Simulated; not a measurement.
# LiF, PBE: a self-consistent calculation at fixed positions

Program: an electronic-structure code (development build), plane waves with its own PAW datasets. The cell is a known structure type with other elements put in, then strained and with its atoms displaced. It was generated, and needn't be a real material.

## Input

Lengths are in Å, energies in eV and positions fractional. Keys for the starting density, mixing and convergence are left out.

```yaml
crystal:
  lattice:
    - [0.032369, 2.073686, 2.073121]
    - [2.050927, 0.03733, 2.06816]
    - [2.053848, 2.071645, 0.03441]
  atoms:
    - { symbol: Li, position: [0.999525, 0.986775, 0.016009] }
    - { symbol: F, position: [0.484892, 0.466189, 0.510813] }
kpoints:
  mp_grid: { grid: [8, 8, 8], shift: [0.5, 0.5, 0.0] }
magnetization:
  spin_polarized: false
scf:
  occupations: { method: fermi_dirac }
  lower_state_search: "off"
hamiltonian:
  pseudopotentials: { kind: paw }
  xc: pbe
basis:
  ecutwfc: 420
```

## Result

- Free energy: -1016.1608 eV per cell, -508.0804 eV per atom (its zero depends on the PAW datasets)
- Energy extrapolated to zero smearing: -1016.1608 eV per cell
- Valence electrons: 10
- k-points at the start of the run: 256
- Spin: not polarised

Electrons near each atom are the smooth valence density's integral over a sphere (radii in Å: Li 1.40, F 0.96). The spheres may overlap, only waves up to 11 Å⁻¹ are summed, and the values aren't ionic charges.

| Atom | Electrons |
|---|---|
| Li 1 | 3.44 |
| F 2 | 6.75 |

Long-wave Fourier components of the smooth valence density, as its integral over the cell times exp(-iG·r), in electrons:

| h k l | d, Å | Re | Im |
|---|---|---|---|
| 1 1 1 | 2.405 | -2.99 | -1.17 |
| 1 0 0 | 2.354 | -3.03 | -0.44 |
| 0 0 1 | 2.352 | -3.05 | 0.15 |
| 0 1 0 | 2.347 | -2.94 | -0.86 |
| 1 0 1 | 2.054 | 5.65 | -0.04 |
| 1 1 0 | 2.053 | 5.45 | 1.38 |
| 0 1 1 | 2.036 | 5.56 | 0.56 |
| 2 1 1 | 1.466 | 3.59 | 0.82 |
| 1 1 2 | 1.458 | 3.66 | 0.29 |
| 1 2 1 | 1.456 | 3.44 | 1.17 |
| 0 1 -1 | 1.438 | 3.51 | 0.89 |
| 1 0 -1 | 1.435 | 3.57 | 0.52 |
| 1 -1 0 | 1.434 | 3.58 | -0.38 |
| 2 1 2 | 1.251 | -0.75 | -0.60 |

This state isn't known to be the ground state.
